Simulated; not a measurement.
# Cu2O4Al2, B3LYP5: a self-consistent calculation at fixed positions

Program: an electronic-structure code (development build), plane waves with its own PAW datasets. The cell is a crystal's, with a point defect. It was generated, and needn't be a real material.

## Input

Lengths are in Å, energies in eV and positions fractional. Keys for the starting density, mixing and convergence are left out.

```yaml
crystal:
  lattice:
    - [1.408635, 2.479466, -0.052521]
    - [-1.472704, 2.516456, -0.017167]
    - [-0.139697, -0.158981, 11.655879]
  atoms:
    - { symbol: Cu, position: [0.310376, 0.340712, 0.244305] }
    - { symbol: Cu, position: [0.665018, 0.636532, 0.750241] }
    - { symbol: O, position: [0.984807, 0.00437, 0.001742] }
    - { symbol: Al, position: [0.003704, 0.013909, 0.498697] }
    - { symbol: O, position: [0.319314, 0.350534, 0.082156] }
    - { symbol: Al, position: [0.670683, 0.675844, 0.579754] }
    - { symbol: O, position: [0.365205, 0.314916, 0.413442] }
    - { symbol: O, position: [0.682345, 0.659397, 0.916231] }
kpoints:
  mp_grid: { grid: [5, 5, 1], shift: [0, 0, 0] }
magnetization:
  spin_polarized: false
scf:
  occupations: { method: fermi_dirac }
hamiltonian:
  pseudopotentials: { kind: paw }
  xc: b3lyp5
basis:
  ecutwfc: 420
```

## Result

The hybrid ran on the mesh above. Its free energy and density were then corrected to a 7×7×2 mesh, by adding the change that a BLYP run showed between the two meshes.

- Free energy: -16587.8272 eV per cell, -2073.4784 eV per atom (its zero depends on the PAW datasets)
- Valence electrons: 68
- k-points at the start of the run: 13
- Spin: not polarised

Electrons near each atom are the smooth valence density's integral over a sphere (radii in Å: Cu 1.40, O 0.95, Al 1.40). The spheres may overlap, only waves up to 11 Å⁻¹ are summed, and the values aren't ionic charges.

| Atom | Electrons |
|---|---|
| Cu 1 | 18.65 |
| Cu 2 | 18.73 |
| O 3 | 5.15 |
| Al 4 | 4.16 |
| O 5 | 5.39 |
| Al 6 | 3.86 |
| O 7 | 5.86 |
| O 8 | 5.38 |

Long-wave Fourier components of the smooth valence density, as its integral over the cell times exp(-iG·r), in electrons:

| h k l | d, Å | Re | Im |
|---|---|---|---|
| 0 0 1 | 11.650 | 6.67 | -1.74 |
| 0 0 2 | 5.825 | -18.3 | 1.90 |
| 0 0 3 | 3.883 | 2.17 | -3.94 |
| 0 0 4 | 2.913 | 26.2 | 4.76 |
| 0 1 0 | 2.523 | -18.1 | -4.55 |
| 1 1 0 | 2.497 | -13.8 | 1.88 |
| 0 1 1 | 2.470 | -25.2 | 1.84 |
| 1 0 0 | 2.467 | -13.6 | -3.31 |
| 0 1 -1 | 2.462 | 26.9 | 3.21 |
| 1 1 -1 | 2.455 | -26.9 | -6.24 |
| 1 0 -1 | 2.431 | 31.0 | 2.71 |
| 1 1 1 | 2.427 | 29.3 | 1.98 |
| 1 0 1 | 2.397 | -25.2 | 1.67 |
| 0 0 5 | 2.330 | 2.81 | -1.41 |

This state isn't known to be the ground state.
